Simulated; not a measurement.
# Hg2NiF3, r2SCAN with spin-orbit coupling: a self-consistent calculation at fixed positions

Program: an electronic-structure code (development build), plane waves with its own PAW datasets. The cell is a crystal's, with a point defect. It was generated, and needn't be a real material.

## Input

Lengths are in Å, energies in eV and positions fractional. Keys for the starting density, mixing and convergence are left out.

```yaml
crystal:
  lattice:
    - [-2.851599, 5.720568, 2.873574]
    - [2.864572, 0.007495, 2.871556]
    - [2.859889, 2.85834, 0.012179]
  atoms:
    - { symbol: Hg, position: [0.980004, 0.993733, 0.015108] }
    - { symbol: Hg, position: [0.498153, 0.496215, 0.998574] }
    - { symbol: Ni, position: [0.132928, 0.377068, 0.231217] }
    - { symbol: F, position: [0.619964, 0.871392, 0.239113] }
    - { symbol: F, position: [0.366658, 0.120931, 0.741258] }
    - { symbol: F, position: [0.866859, 0.598912, 0.765205] }
kpoints:
  mp_grid: { grid: [3, 5, 6], shift: [0.5, 0.0, 0.5] }
magnetization:
  noncollinear: true
  spin_orbit: true
scf:
  occupations: { method: fermi_dirac }
hamiltonian:
  pseudopotentials: { kind: paw_fr }
  xc: r2scan
basis:
  ecutwfc: 500
```

## Result

- Free energy: -35874.6624 eV per cell, -5979.1104 eV per atom (its zero depends on the PAW datasets)
- Energy extrapolated to zero smearing: -35874.6116 eV per cell
- Valence electrons: 79
- k-points at the start of the run: 45
- Spin: spinor wavefunctions, with every site's spin moment under 0.01 μB

Electrons near each atom are the smooth valence density's integral over a sphere (radii in Å: Hg 1.40, Ni 1.38, F 0.96). The spheres may overlap, only waves up to 11 Å⁻¹ are summed, and the values aren't ionic charges.

| Atom | Electrons |
|---|---|
| Hg 1 | 18.59 |
| Hg 2 | 18.36 |
| Ni 3 | 17.40 |
| F 4 | 6.67 |
| F 5 | 6.64 |
| F 6 | 6.66 |

Long-wave Fourier components of the smooth valence density, as its integral over the cell times exp(-iG·r), in electrons:

| h k l | d, Å | Re | Im |
|---|---|---|---|
| 1 0 0 | 6.607 | 6.24 | -5.89 |
| 0 1 1 | 3.454 | -6.75 | 4.21 |
| 0 1 0 | 3.454 | -6.78 | -6.28 |
| 1 0 1 | 3.442 | -5.14 | -5.62 |
| 1 1 1 | 3.313 | 26.8 | 10.1 |
| 2 0 0 | 3.303 | 24.3 | -4.83 |
| 1 -1 0 | 3.302 | 26.8 | 9.48 |
| 0 0 1 | 3.295 | 29.1 | -9.54 |
| 1 1 0 | 2.866 | -5.36 | 1.39 |
| 1 -1 -1 | 2.859 | -5.40 | 4.51 |
| 2 0 1 | 2.857 | -5.42 | 0.41 |
| 2 1 1 | 2.634 | 5.77 | 6.28 |
| 2 -1 0 | 2.622 | 5.60 | 6.12 |
| 1 0 -1 | 2.620 | 6.91 | 6.73 |

A later search on this cell and these settings reached a state 18 meV per atom lower, so the state above isn't the ground state.
